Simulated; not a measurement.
# Dy4Ge4N2, r2SCAN: a self-consistent calculation at fixed positions

Program: an electronic-structure code (development build), plane waves with its own PAW datasets. The cell is a known structure type with other elements put in, at an estimated volume. It was generated, and needn't be a real material.

## Input

Lengths are in Å, energies in eV and positions fractional. Keys for the starting density, mixing and convergence are left out.

```yaml
crystal:
  lattice:
    - [6.936076, 0.0, 0.0]
    - [0.0, 6.936076, 0.0]
    - [0.0, 0.0, 4.240305]
  atoms:
    - { symbol: Dy, position: [0.17662, 0.67662, 0.5] }
    - { symbol: Dy, position: [0.32338, 0.17662, 0.5] }
    - { symbol: Dy, position: [0.82338, 0.32338, 0.5] }
    - { symbol: Dy, position: [0.67662, 0.82338, 0.5] }
    - { symbol: Ge, position: [0.6275, 0.1275, 0.0] }
    - { symbol: Ge, position: [0.8725, 0.6275, 0.0] }
    - { symbol: Ge, position: [0.3725, 0.8725, 0.0] }
    - { symbol: Ge, position: [0.1275, 0.3725, 0.0] }
    - { symbol: "N", position: [0.0, 0.0, 0.0] }
    - { symbol: "N", position: [0.5, 0.5, 0.0] }
kpoints:
  mp_grid: { grid: [3, 3, 4], shift: [0.0, 0.0, 0.0] }
magnetization:
  spin_polarized: false
scf:
  occupations: { method: fermi_dirac }
  lower_state_search: standard
hamiltonian:
  pseudopotentials: { kind: paw }
  xc: r2scan
basis:
  ecutwfc: 500
```

## Result

- Free energy: -60435.1720 eV per cell, -6043.5172 eV per atom (its zero depends on the PAW datasets)
- Energy extrapolated to zero smearing: -60434.5825 eV per cell
- Valence electrons: 146
- k-points at the start of the run: 19 (the crystal's symmetry wasn't imposed)
- Spin: not polarised

Electrons near each atom are the smooth valence density's integral over a sphere (radii in Å: Dy 1.40, Ge 1.40, N 1.02). The spheres may overlap, only waves up to 11 Å⁻¹ are summed, and the values aren't ionic charges.

| Atom | Electrons |
|---|---|
| Dy 1 | 17.87 |
| Dy 2 | 17.87 |
| Dy 3 | 17.87 |
| Dy 4 | 17.87 |
| Ge 5 | 13.08 |
| Ge 6 | 13.08 |
| Ge 7 | 13.08 |
| Ge 8 | 13.08 |
| N 9 | 4.34 |
| N 10 | 4.34 |

Long-wave Fourier components of the smooth valence density, as its integral over the cell times exp(-iG·r), in electrons:

| h k l | d, Å | Re | Im |
|---|---|---|---|
| 1 1 0 | 4.904 | -27.5 | 0.00 |
| 1 -1 0 | 4.904 | -27.5 | 0.00 |
| 0 0 1 | 4.240 | -7.47 | 0.01 |
| 0 2 0 | 3.468 | -27.3 | 0.00 |
| 2 0 0 | 3.468 | -27.3 | 0.00 |
| 1 1 1 | 3.208 | -1.68 | -0.01 |
| 1 1 -1 | 3.208 | -1.68 | 0.01 |
| 1 -1 1 | 3.208 | -1.68 | -0.01 |
| 1 -1 -1 | 3.208 | -1.68 | 0.01 |
| 1 2 0 | 3.102 | -8.20 | 0.00 |
| 1 -2 0 | 3.102 | 8.20 | 0.00 |
| 2 1 0 | 3.102 | 8.20 | 0.00 |
| 2 -1 0 | 3.102 | -8.20 | 0.00 |
| 0 2 1 | 2.684 | 32.9 | 0.00 |

This state isn't known to be the ground state.
